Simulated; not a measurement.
# Cl2K2F8Pb, r2SCAN: a self-consistent calculation at fixed positions

Program: an electronic-structure code (development build), plane waves with its own PAW datasets. The cell is a known structure type with other elements put in, then strained and with its atoms displaced. It was generated, and needn't be a real material.

## Input

Lengths are in Å, energies in eV and positions fractional. Keys for the starting density, mixing and convergence are left out.

```yaml
crystal:
  lattice:
    - [5.817002, 0.015697, -0.052783]
    - [-2.894907, 4.979849, 0.035686]
    - [-2.970089, 1.668159, 7.365648]
  atoms:
    - { symbol: Cl, position: [0.413626, 0.600315, 0.22292] }
    - { symbol: Cl, position: [0.584908, 0.403958, 0.776662] }
    - { symbol: K, position: [0.206571, 0.793623, 0.621542] }
    - { symbol: K, position: [0.801532, 0.204174, 0.378982] }
    - { symbol: F, position: [0.32963, 0.667834, 0.991409] }
    - { symbol: F, position: [0.672007, 0.330335, 0.011855] }
    - { symbol: Pb, position: [0.011293, 0.007918, 0.003803] }
    - { symbol: F, position: [0.28029, 0.716019, 0.293232] }
    - { symbol: F, position: [0.267942, 0.256775, 0.291538] }
    - { symbol: F, position: [0.732595, 0.717183, 0.29351] }
    - { symbol: F, position: [0.717368, 0.269659, 0.707449] }
    - { symbol: F, position: [0.260919, 0.266841, 0.704303] }
    - { symbol: F, position: [0.723494, 0.734801, 0.708284] }
kpoints:
  mp_grid: { grid: [4, 4, 3], shift: [0.5, 0.0, 0.5] }
magnetization:
  spin_polarized: false
scf:
  occupations: { method: cold, width: 0.0159 }
  lower_state_search: "off"
hamiltonian:
  pseudopotentials: { kind: paw }
  xc: r2scan
basis:
  ecutwfc: 500
```

## Result

- Free energy: -23625.2938 eV per cell, -1817.3303 eV per atom (its zero depends on the PAW datasets)
- Energy extrapolated to zero smearing: -23625.2937 eV per cell
- Valence electrons: 102
- k-points at the start of the run: 24
- Spin: not polarised

Electrons near each atom are the smooth valence density's integral over a sphere (radii in Å: Cl 1.28, K 1.40, F 0.96, Pb 1.40). The spheres may overlap, only waves up to 11 Å⁻¹ are summed, and the values aren't ionic charges.

| Atom | Electrons |
|---|---|
| Cl 1 | 8.43 |
| Cl 2 | 8.20 |
| K 3 | 7.82 |
| K 4 | 7.82 |
| F 5 | 6.80 |
| F 6 | 6.79 |
| Pb 7 | 11.76 |
| F 8 | 6.87 |
| F 9 | 6.83 |
| F 10 | 6.87 |
| F 11 | 6.83 |
| F 12 | 6.85 |
| F 13 | 6.84 |

Long-wave Fourier components of the smooth valence density, as its integral over the cell times exp(-iG·r), in electrons:

| h k l | d, Å | Re | Im |
|---|---|---|---|
| 0 0 1 | 7.335 | 5.63 | -0.40 |
| 1 -1 -1 | 4.906 | -7.38 | -0.02 |
| 1 0 0 | 4.895 | -5.86 | -0.94 |
| 0 1 0 | 4.860 | -5.25 | -0.76 |
| 1 0 -1 | 4.604 | 8.75 | 0.09 |
| 0 1 1 | 4.549 | 9.10 | 0.05 |
| 1 -1 0 | 4.532 | 9.64 | 0.36 |
| 1 -1 -2 | 3.738 | -5.23 | -0.15 |
| 1 0 1 | 3.690 | -6.16 | -0.98 |
| 0 1 -1 | 3.688 | -6.38 | -0.69 |
| 0 0 2 | 3.668 | -17.0 | -0.83 |
| 1 0 -2 | 3.337 | 17.8 | -0.66 |
| 0 1 2 | 3.306 | 16.5 | -1.06 |
| 1 -1 1 | 3.279 | 17.9 | -0.57 |

This state isn't known to be the ground state.
